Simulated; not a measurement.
# Gd2Ge4, LDA: a self-consistent calculation at fixed positions

Program: an electronic-structure code (development build), plane waves with its own PAW datasets. The cell is a known structure type with other elements put in, at an estimated volume. It was generated, and needn't be a real material.

## Input

Lengths are in Å, energies in eV and positions fractional. Keys for the starting density, mixing and convergence are left out.

```yaml
crystal:
  lattice:
    - [3.02065486, 3.02065486, 6.04130972]
    - [-3.02065486, 3.02065486, 0.0]
    - [3.02065486, 3.02065486, 0.0]
  atoms:
    - { symbol: Gd, position: [0.0, 0.0, 0.0], spin: 7.0 }
    - { symbol: Gd, position: [0.5, 0.5, 0.0], spin: 7.0 }
    - { symbol: Ge, position: [0.25, 0.0, 0.25] }
    - { symbol: Ge, position: [0.75, 0.5, 0.25] }
    - { symbol: Ge, position: [0.25, 0.5, 0.75] }
    - { symbol: Ge, position: [0.75, 0.0, 0.75] }
kpoints:
  mp_grid: { grid: [3, 4, 5], shift: [0.5, 0.5, 0.0] }
magnetization:
  spin_polarized: true
  magnetic_field: 4.11
scf:
  occupations: { method: cold, width: 0.2701 }
hamiltonian:
  pseudopotentials: { kind: paw }
  xc: lda
basis:
  ecutwfc: 420
```

## Result

- Free energy: -35115.4168 eV per cell, -5852.5695 eV per atom (its zero depends on the PAW datasets)
- Energy extrapolated to zero smearing: -35115.4168 eV per cell
- Valence electrons: 92
- k-points at the start of the run: 16
- Spin: collinear
- Total spin moment of the cell: about 13.3 μB

Electrons near each atom are the smooth valence density's integral over a sphere (radii in Å: Gd 1.40, Ge 1.40). The spheres may overlap, only waves up to 11 Å⁻¹ are summed, and the values aren't ionic charges. The spin moments are the program's own, from other spheres that don't overlap.

| Atom | Electrons | Spin moment, μB |
|---|---|---|
| Gd 1 | 16.53 | 6.67 |
| Gd 2 | 16.53 | 6.67 |
| Ge 3 | 13.24 | -0.04 |
| Ge 4 | 13.24 | -0.04 |
| Ge 5 | 13.24 | -0.04 |
| Ge 6 | 13.24 | -0.04 |

Long-wave Fourier components of the smooth valence density, as its integral over the cell times exp(-iG·r), in electrons:

| h k l | d, Å | Re | Im |
|---|---|---|---|
| 0 0 1 | 3.488 | 23.6 | 0.00 |
| 1 1 0 | 3.488 | 23.6 | 0.00 |
| 1 -1 0 | 3.488 | 23.6 | 0.00 |
| 2 0 1 | 3.488 | 23.6 | 0.00 |
| 1 1 1 | 3.021 | -17.8 | 0.00 |
| 1 -1 1 | 3.021 | -17.8 | 0.00 |
| 2 0 0 | 3.021 | -17.8 | 0.00 |
| 3 1 1 | 2.136 | 45.0 | 0.00 |
| 3 -1 1 | 2.136 | 45.0 | 0.00 |
| 0 2 0 | 2.136 | 45.0 | 0.00 |
| 1 1 -1 | 2.136 | 45.0 | 0.00 |
| 1 -1 -1 | 2.136 | 45.0 | 0.00 |
| 2 0 2 | 2.136 | 45.0 | 0.00 |
| 0 2 1 | 1.821 | 11.0 | 0.00 |

This state isn't known to be the ground state.
